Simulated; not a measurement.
# VF6Cs2Bi, PBE: a self-consistent calculation at fixed positions

Program: an electronic-structure code (development build), plane waves with its own PAW datasets. The cell is a known structure type with other elements put in, then strained and with its atoms displaced. It was generated, and needn't be a real material.

## Input

Lengths are in Å, energies in eV and positions fractional. Keys for the starting density, mixing and convergence are left out.

```yaml
crystal:
  lattice:
    - [0.111056, 4.566474, 4.654635]
    - [4.618096, 0.028537, 4.737154]
    - [4.614384, 4.645281, 0.032249]
  atoms:
    - { symbol: V, position: [0.994075, 0.000228, 0.001268] }
    - { symbol: F, position: [0.820359, 0.219206, 0.180848] }
    - { symbol: F, position: [0.254021, 0.810779, 0.187635] }
    - { symbol: F, position: [0.18432, 0.816887, 0.804564] }
    - { symbol: F, position: [0.747461, 0.232214, 0.82275] }
    - { symbol: F, position: [0.210509, 0.220192, 0.742778] }
    - { symbol: F, position: [0.821675, 0.791878, 0.172557] }
    - { symbol: Cs, position: [0.161272, 0.272103, 0.268188] }
    - { symbol: Cs, position: [0.726842, 0.757366, 0.764298] }
    - { symbol: Bi, position: [0.496271, 0.492209, 0.51282] }
kpoints:
  mp_grid: { grid: [4, 4, 4], shift: [0.5, 0.0, 0.0] }
magnetization:
  spin_polarized: false
scf:
  occupations: { method: fermi_dirac }
  lower_state_search: "off"
hamiltonian:
  pseudopotentials: { kind: paw }
  xc: pbe
basis:
  ecutwfc: 420
```

## Result

- Free energy: -31505.9200 eV per cell, -3150.5920 eV per atom (its zero depends on the PAW datasets)
- Energy extrapolated to zero smearing: -31505.7040 eV per cell
- Valence electrons: 88
- k-points at the start of the run: 32
- Spin: not polarised

Electrons near each atom are the smooth valence density's integral over a sphere (radii in Å: V 1.40, F 0.96, Cs 1.40, Bi 1.40). The spheres may overlap, only waves up to 11 Å⁻¹ are summed, and the values aren't ionic charges.

| Atom | Electrons |
|---|---|
| V 1 | 13.68 |
| F 2 | 6.73 |
| F 3 | 6.67 |
| F 4 | 6.77 |
| F 5 | 6.69 |
| F 6 | 6.68 |
| F 7 | 6.74 |
| Cs 8 | 6.71 |
| Cs 9 | 6.70 |
| Bi 10 | 12.67 |

Long-wave Fourier components of the smooth valence density, as its integral over the cell times exp(-iG·r), in electrons:

| h k l | d, Å | Re | Im |
|---|---|---|---|
| 1 1 1 | 5.390 | 7.12 | 0.02 |
| 0 1 0 | 5.343 | 8.43 | -1.60 |
| 0 0 1 | 5.340 | 11.9 | 1.72 |
| 1 0 0 | 5.218 | 10.9 | 0.39 |
| 1 1 0 | 4.678 | 25.0 | -3.52 |
| 1 0 1 | 4.590 | 24.5 | -0.04 |
| 0 1 1 | 4.559 | 25.7 | 3.07 |
| 1 2 1 | 3.307 | 16.3 | -1.46 |
| 0 1 -1 | 3.295 | 16.9 | 3.45 |
| 1 1 2 | 3.274 | 16.4 | 6.43 |
| 2 1 1 | 3.258 | 14.2 | 4.53 |
| 1 0 -1 | 3.225 | 16.5 | 8.36 |
| 1 -1 0 | 3.197 | 14.7 | -0.05 |
| 1 2 0 | 2.832 | -0.64 | -1.25 |

This state isn't known to be the ground state.
